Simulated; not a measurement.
# SeTm, r2SCAN +U: a self-consistent calculation at fixed positions

Program: an electronic-structure code (development build), plane waves with its own PAW datasets. The cell is strained, with displaced atoms. It was generated, and needn't be a real material.

## Input

Lengths are in Å, energies in eV and positions fractional. Keys for the starting density, mixing and convergence are left out.

```yaml
crystal:
  lattice:
    - [0.035307, 2.793292, 2.880217]
    - [2.824547, 0.022054, 2.89347]
    - [2.967268, 2.949267, -0.120667]
  atoms:
    - { symbol: Se, position: [0.992496, 0.971781, 0.050812] }
    - { symbol: Tm, position: [0.56577, 0.479001, 0.497771] }
kpoints:
  mp_grid: { grid: [6, 6, 5], shift: [0.0, 0.0, 0.5] }
magnetization:
  spin_polarized: true
scf:
  occupations: { method: cold, width: 0.061 }
hamiltonian:
  pseudopotentials: { kind: paw }
  xc: r2scan
  hubbard:
    projectors: all-electron-ortho-atomic
    sites: [{ species: Tm, l: f, u_eff: 7.23 }]
basis:
  ecutwfc: 500
```

## Result

- Free energy: -18404.6233 eV per cell, -9202.3116 eV per atom (its zero depends on the PAW datasets)
- Energy extrapolated to zero smearing: -18404.6233 eV per cell
- Valence electrons: 39
- k-points at the start of the run: 92
- Spin: collinear
- Total spin moment of the cell: about 1.0 μB

Electrons near each atom are the smooth valence density's integral over a sphere (radii in Å: Se 1.40, Tm 1.40). The spheres may overlap, only waves up to 11 Å⁻¹ are summed, and the values aren't ionic charges. The spin moments are the program's own, from other spheres that don't overlap.

| Atom | Electrons | Spin moment, μB |
|---|---|---|
| Se 1 | 15.27 | -0.01 |
| Tm 2 | 20.99 | 1.01 |

Eigenvalues of the Hubbard occupation matrices (spin up; spin down):

- Tm 2 4f: 0.99 0.99 0.99 1.00 1.00 1.00 1.00; 0.00 0.99 0.99 0.99 1.00 1.00 1.00

Long-wave Fourier components of the smooth valence density, as the integral over the cell of the density times exp(-iG·r), in electrons:

| h k l | d, Å | Re | Im |
|---|---|---|---|
| 0 0 1 | 3.504 | -5.76 | -4.05 |
| 1 1 1 | 3.318 | -4.56 | 3.33 |
| 0 1 0 | 3.280 | -5.13 | -0.15 |
| 1 0 0 | 3.259 | -3.70 | 7.25 |
| 1 1 0 | 2.943 | 25.7 | -1.95 |
| 0 1 1 | 2.873 | 25.9 | 0.74 |
| 1 0 1 | 2.854 | 24.5 | -8.87 |
| 0 1 -1 | 2.096 | 19.4 | 5.32 |
| 1 0 -1 | 2.092 | 18.8 | -2.18 |
| 1 1 2 | 2.089 | 19.3 | -6.33 |
| 1 2 1 | 2.021 | 19.6 | -0.96 |
| 2 1 1 | 2.005 | 16.9 | -7.80 |
| 1 -1 0 | 1.966 | 17.4 | -6.98 |
| 1 1 -1 | 1.817 | -4.28 | 6.71 |

This state isn't known to be the ground state. An open f shell has many self-consistent states, and a run often ends in a higher one.
